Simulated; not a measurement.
# Pb2Hg2O2H2, PBEsol with spin-orbit coupling: a self-consistent calculation at fixed positions

Program: an electronic-structure code (development build), plane waves with its own PAW datasets. The cell is a known structure type with other elements put in, at an estimated volume. It was generated, and needn't be a real material.

## Input

Lengths are in Å, energies in eV and positions fractional. Keys for the starting density, mixing and convergence are left out.

```yaml
crystal:
  lattice:
    - [0.0, 3.991904, 0.0]
    - [5.413384, -1.995952, 0.0]
    - [-2.114354, 1.995952, -6.408211]
  atoms:
    - { symbol: Pb, position: [0.1719, 0.103, 0.7592] }
    - { symbol: Pb, position: [0.8281, 0.897, 0.2408] }
    - { symbol: Hg, position: [0.4332, 0.6754, 0.809] }
    - { symbol: Hg, position: [0.5668, 0.3246, 0.191] }
    - { symbol: O, position: [0.198, 0.805, 0.409] }
    - { symbol: O, position: [0.802, 0.195, 0.591] }
    - { symbol: H, position: [0.108, 0.626, 0.41] }
    - { symbol: H, position: [0.892, 0.374, 0.59] }
kpoints:
  mp_grid: { grid: [5, 4, 3], shift: [0.5, 0.0, 0.5] }
magnetization:
  noncollinear: true
  spin_orbit: true
scf:
  occupations: { method: fermi_dirac }
hamiltonian:
  pseudopotentials: { kind: paw_fr }
  xc: pbesol
basis:
  ecutwfc: 420
```

## Result

- Free energy: -52152.7151 eV per cell, -6519.0894 eV per atom (its zero depends on the PAW datasets)
- Energy extrapolated to zero smearing: -52152.6732 eV per cell
- Valence electrons: 82
- k-points at the start of the run: 31
- Spin: spinor wavefunctions, with every site's spin moment under 0.01 μB

Electrons near each atom are the smooth valence density's integral over a sphere (radii in Å: Pb 1.40, Hg 1.40, O 0.95, H 0.66). The spheres may overlap, only waves up to 11 Å⁻¹ are summed, and the values aren't ionic charges.

| Atom | Electrons |
|---|---|
| Pb 1 | 11.97 |
| Pb 2 | 11.97 |
| Hg 3 | 18.56 |
| Hg 4 | 18.56 |
| O 5 | 5.78 |
| O 6 | 5.78 |
| H 7 | 1.04 |
| H 8 | 1.04 |

Long-wave Fourier components of the smooth valence density, as its integral over the cell times exp(-iG·r), in electrons:

| h k l | d, Å | Re | Im |
|---|---|---|---|
| 0 0 1 | 6.408 | 3.45 | 0.00 |
| 0 1 0 | 5.141 | 4.87 | 0.00 |
| 0 1 -1 | 4.813 | 1.94 | 0.00 |
| 1 0 0 | 3.687 | -13.8 | 0.00 |
| 1 -1 1 | 3.687 | -13.8 | 0.00 |
| 0 1 1 | 3.509 | -13.4 | 0.00 |
| 1 0 1 | 3.470 | 8.18 | 0.00 |
| 1 -1 0 | 3.470 | 8.18 | 0.00 |
| 0 1 -2 | 3.208 | 20.5 | 0.00 |
| 0 0 2 | 3.204 | -31.0 | 0.00 |
| 1 -1 2 | 2.978 | -28.4 | 0.00 |
| 1 0 -1 | 2.978 | -28.4 | 0.00 |
| 0 2 -1 | 2.695 | -31.1 | 0.00 |
| 1 1 0 | 2.675 | 23.6 | 0.00 |

This state isn't known to be the ground state.
